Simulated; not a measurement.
# Cu2O4Cr2, r2SCAN: a self-consistent calculation at fixed positions

Program: an electronic-structure code (development build), plane waves with its own PAW datasets. The cell is a slab in vacuum. It was generated, and needn't be a real material.

## Input

Lengths are in Å, energies in eV and positions fractional. Keys for the starting density, mixing and convergence are left out.

```yaml
crystal:
  lattice:
    - [5.891527, 0.0, 0.0]
    - [-0.725134, -2.905218, 0.0]
    - [0.0, 0.0, 21.05559187]
  atoms:
    - { symbol: Cu, position: [0.959522, 0.049055, 0.40962383] }
    - { symbol: Cu, position: [0.935008, 0.65561, 0.53375138] }
    - { symbol: O, position: [0.276357, 0.265062, 0.43178793] }
    - { symbol: O, position: [0.214215, 0.712175, 0.55341897] }
    - { symbol: O, position: [0.674161, 0.011616, 0.40369324] }
    - { symbol: O, position: [0.615765, 0.429786, 0.51003445] }
    - { symbol: Cr, position: [0.473678, 0.811115, 0.45477444] }
    - { symbol: Cr, position: [0.359112, 0.351458, 0.59630677] }
kpoints:
  mp_grid: { grid: [3, 6, 1], shift: [0.5, 0.0, 0.0] }
magnetization:
  spin_polarized: false
scf:
  occupations: { method: fermi_dirac, width: 0.0744 }
  lower_state_search: "off"
hamiltonian:
  pseudopotentials: { kind: paw }
  xc: r2scan
efield:
  axis: 3
  dipole_correction: true
  amplitude: -0.149
basis:
  ecutwfc: 500
```

## Result

- Free energy: -22295.4019 eV per cell, -2786.9252 eV per atom (its zero depends on the PAW datasets)
- Energy extrapolated to zero smearing: -22295.3191 eV per cell
- Valence electrons: 90
- k-points at the start of the run: 10
- Spin: not polarised

Electrons near each atom are the smooth valence density's integral over a sphere (radii in Å: Cu 1.40, O 0.95, Cr 1.40). The spheres may overlap, only waves up to 11 Å⁻¹ are summed, and the values aren't ionic charges.

| Atom | Electrons |
|---|---|
| Cu 1 | 19.33 |
| Cu 2 | 19.33 |
| O 3 | 5.72 |
| O 4 | 5.85 |
| O 5 | 5.91 |
| O 6 | 5.67 |
| Cr 7 | 14.88 |
| Cr 8 | 13.44 |

Long-wave Fourier components of the smooth valence density, as its integral over the cell times exp(-iG·r), in electrons:

| h k l | d, Å | Re | Im |
|---|---|---|---|
| 0 0 1 | 21.056 | -80.9 | -5.71 |
| 0 0 2 | 10.528 | 57.0 | 9.38 |
| 0 0 3 | 7.019 | -26.2 | -9.46 |
| 1 0 0 | 5.716 | 6.63 | -2.43 |
| 1 0 1 | 5.516 | 1.68 | -3.13 |
| 1 0 -1 | 5.516 | -13.7 | 6.23 |
| 0 0 4 | 5.264 | -1.96 | 5.48 |
| 1 0 2 | 5.024 | -7.55 | 6.72 |
| 1 0 -2 | 5.024 | 16.1 | -5.19 |
| 1 0 3 | 4.432 | 8.75 | -5.77 |
| 1 0 -3 | 4.432 | -12.2 | -1.77 |
| 0 0 5 | 4.211 | 20.5 | 1.64 |
| 1 0 4 | 3.872 | -5.21 | -0.06 |
| 1 0 -4 | 3.872 | 3.10 | 13.3 |

This state isn't known to be the ground state.
